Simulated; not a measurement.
# Cr3Al12O, PBE: a self-consistent calculation at fixed positions

Program: an electronic-structure code (development build), plane waves with its own PAW datasets. The cell is a crystal's, with a point defect. It was generated, and needn't be a real material.

## Input

Lengths are in Å, energies in eV and positions fractional. Keys for the starting density, mixing and convergence are left out.

```yaml
crystal:
  lattice:
    - [5.309033, -0.045586, 0.049263]
    - [2.731473, -9.088981, 0.009285]
    - [0.897803, -0.016983, -5.156948]
  atoms:
    - { symbol: Cr, position: [0.293367, 0.273205, 0.186691] }
    - { symbol: Cr, position: [0.555221, 0.733666, 0.21203] }
    - { symbol: Al, position: [0.254219, 0.006551, 0.02628] }
    - { symbol: Cr, position: [0.777035, 0.993349, 0.847674] }
    - { symbol: Al, position: [0.611498, 0.00476, 0.358156] }
    - { symbol: Al, position: [0.813762, 0.243099, 0.074039] }
    - { symbol: Al, position: [0.021283, 0.7653, 0.078676] }
    - { symbol: Al, position: [0.446588, 0.237777, 0.678266] }
    - { symbol: Al, position: [0.689411, 0.767181, 0.706404] }
    - { symbol: Al, position: [0.033411, 0.148579, 0.539739] }
    - { symbol: Al, position: [0.178393, 0.84924, 0.55496] }
    - { symbol: Al, position: [0.822213, 0.472985, 0.431874] }
    - { symbol: Al, position: [0.307837, 0.535542, 0.448251] }
    - { symbol: Al, position: [0.992257, 0.487607, 0.924618] }
    - { symbol: Al, position: [0.474279, 0.514401, 0.945046] }
    - { symbol: O, position: [0.024849, 0.915419, 0.288024] }
kpoints:
  mp_grid: { grid: [4, 2, 4], shift: [0.0, 0.0, 0.0] }
magnetization:
  spin_polarized: false
scf:
  occupations: { method: fermi_dirac }
  lower_state_search: "off"
hamiltonian:
  pseudopotentials: { kind: paw }
  xc: pbe
basis:
  ecutwfc: 420
```

## Result

- Free energy: -17150.4920 eV per cell, -1071.9058 eV per atom (its zero depends on the PAW datasets)
- Energy extrapolated to zero smearing: -17150.3335 eV per cell
- Valence electrons: 84
- k-points at the start of the run: 20
- Spin: not polarised

Electrons near each atom are the smooth valence density's integral over a sphere (radii in Å: Cr 1.40, Al 1.40, O 0.95). The spheres may overlap, only waves up to 11 Å⁻¹ are summed, and the values aren't ionic charges.

| Atom | Electrons |
|---|---|
| Cr 1 | 13.36 |
| Cr 2 | 13.41 |
| Al 3 | 2.25 |
| Cr 4 | 13.55 |
| Al 5 | 2.25 |
| Al 6 | 2.12 |
| Al 7 | 2.60 |
| Al 8 | 2.08 |
| Al 9 | 2.14 |
| Al 10 | 2.15 |
| Al 11 | 3.00 |
| Al 12 | 2.08 |
| Al 13 | 2.12 |
| Al 14 | 2.19 |
| Al 15 | 2.16 |
| O 16 | 5.87 |

Long-wave Fourier components of the smooth valence density, as its integral over the cell times exp(-iG·r), in electrons:

| h k l | d, Å | Re | Im |
|---|---|---|---|
| 0 1 0 | 9.065 | 13.8 | 3.56 |
| 0 0 1 | 5.165 | 12.3 | -17.1 |
| 1 1 0 | 5.054 | -6.34 | 6.59 |
| 1 0 0 | 5.011 | -5.96 | 3.20 |
| 0 2 0 | 4.533 | -6.53 | 6.33 |
| 0 1 1 | 4.495 | 6.12 | 5.17 |
| 0 1 -1 | 4.481 | 1.02 | -9.09 |
| 1 2 0 | 3.990 | 19.2 | 21.5 |
| 1 1 1 | 3.936 | -17.6 | 12.4 |
| 1 -1 0 | 3.927 | 21.0 | 14.7 |
| 1 0 1 | 3.910 | -17.9 | 12.1 |
| 0 2 1 | 3.413 | 2.88 | 23.6 |
| 0 2 -1 | 3.401 | -4.64 | -23.0 |
| 1 2 1 | 3.370 | 5.83 | -8.38 |

This state isn't known to be the ground state.
